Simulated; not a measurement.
# MgNi3B2, a composed functional: a self-consistent calculation at fixed positions

Program: an electronic-structure code (development build), plane waves with its own PAW datasets. The cell is a known structure type with other elements put in, at an estimated volume. It was generated, and needn't be a real material.

## Input

Lengths are in Å, energies in eV and positions fractional. Keys for the starting density, mixing and convergence are left out.

```yaml
crystal:
  lattice:
    - [4.77097, 0.0, 0.0]
    - [-2.385485, 4.131783, 0.0]
    - [0.0, 0.0, 2.905129]
  atoms:
    - { symbol: Mg, position: [0.0, 0.0, 0.0] }
    - { symbol: Ni, position: [0.5, 0.0, 0.5] }
    - { symbol: Ni, position: [0.5, 0.5, 0.5] }
    - { symbol: Ni, position: [0.0, 0.5, 0.5] }
    - { symbol: B, position: [0.3333, 0.6667, 0.0] }
    - { symbol: B, position: [0.6666, 0.3333, 0.0] }
kpoints:
  mp_grid: { grid: [4, 4, 6], shift: [0.0, 0.0, 0.5] }
magnetization:
  spin_polarized: false
scf:
  occupations: { method: fermi_dirac, width: 0.0601 }
  lower_state_search: "off"
hamiltonian:
  pseudopotentials: { kind: paw }
  xc: { exchange: slater, correlation: pbe }
basis:
  ecutwfc: 420
```

## Result

- Free energy: -19413.1336 eV per cell, -3235.5223 eV per atom (its zero depends on the PAW datasets)
- Energy extrapolated to zero smearing: -19413.1235 eV per cell
- Valence electrons: 70
- k-points at the start of the run: 21
- Spin: not polarised

Electrons near each atom are the smooth valence density's integral over a sphere (radii in Å: Mg 1.40, Ni 1.38, B 1.15). The spheres may overlap, only waves up to 11 Å⁻¹ are summed, and the values aren't ionic charges.

| Atom | Electrons |
|---|---|
| Mg 1 | 9.23 |
| Ni 2 | 18.65 |
| Ni 3 | 18.65 |
| Ni 4 | 18.65 |
| B 5 | 3.26 |
| B 6 | 3.26 |

Long-wave Fourier components of the smooth valence density, as the integral over the cell of the density times exp(-iG·r), in electrons:

| h k l | d, Å | Re | Im |
|---|---|---|---|
| 0 1 0 | 4.132 | -9.25 | 0.00 |
| 1 0 0 | 4.132 | -9.25 | 0.00 |
| 1 -1 0 | 4.132 | -9.25 | 0.00 |
| 0 0 1 | 2.905 | -30.5 | 0.00 |
| 1 1 0 | 2.385 | -3.94 | 0.00 |
| 1 -2 0 | 2.385 | -3.94 | 0.00 |
| 2 -1 0 | 2.385 | -3.94 | 0.00 |
| 0 1 1 | 2.377 | 17.4 | 0.00 |
| 0 1 -1 | 2.377 | 17.4 | 0.00 |
| 1 0 1 | 2.377 | 17.4 | 0.00 |
| 1 0 -1 | 2.377 | 17.4 | 0.00 |
| 1 -1 1 | 2.377 | 17.4 | 0.00 |
| 1 -1 -1 | 2.377 | 17.4 | 0.00 |
| 0 2 0 | 2.066 | 37.3 | 0.00 |

This state isn't known to be the ground state. Spin polarisation was switched off, and a magnetic state may lie much lower.
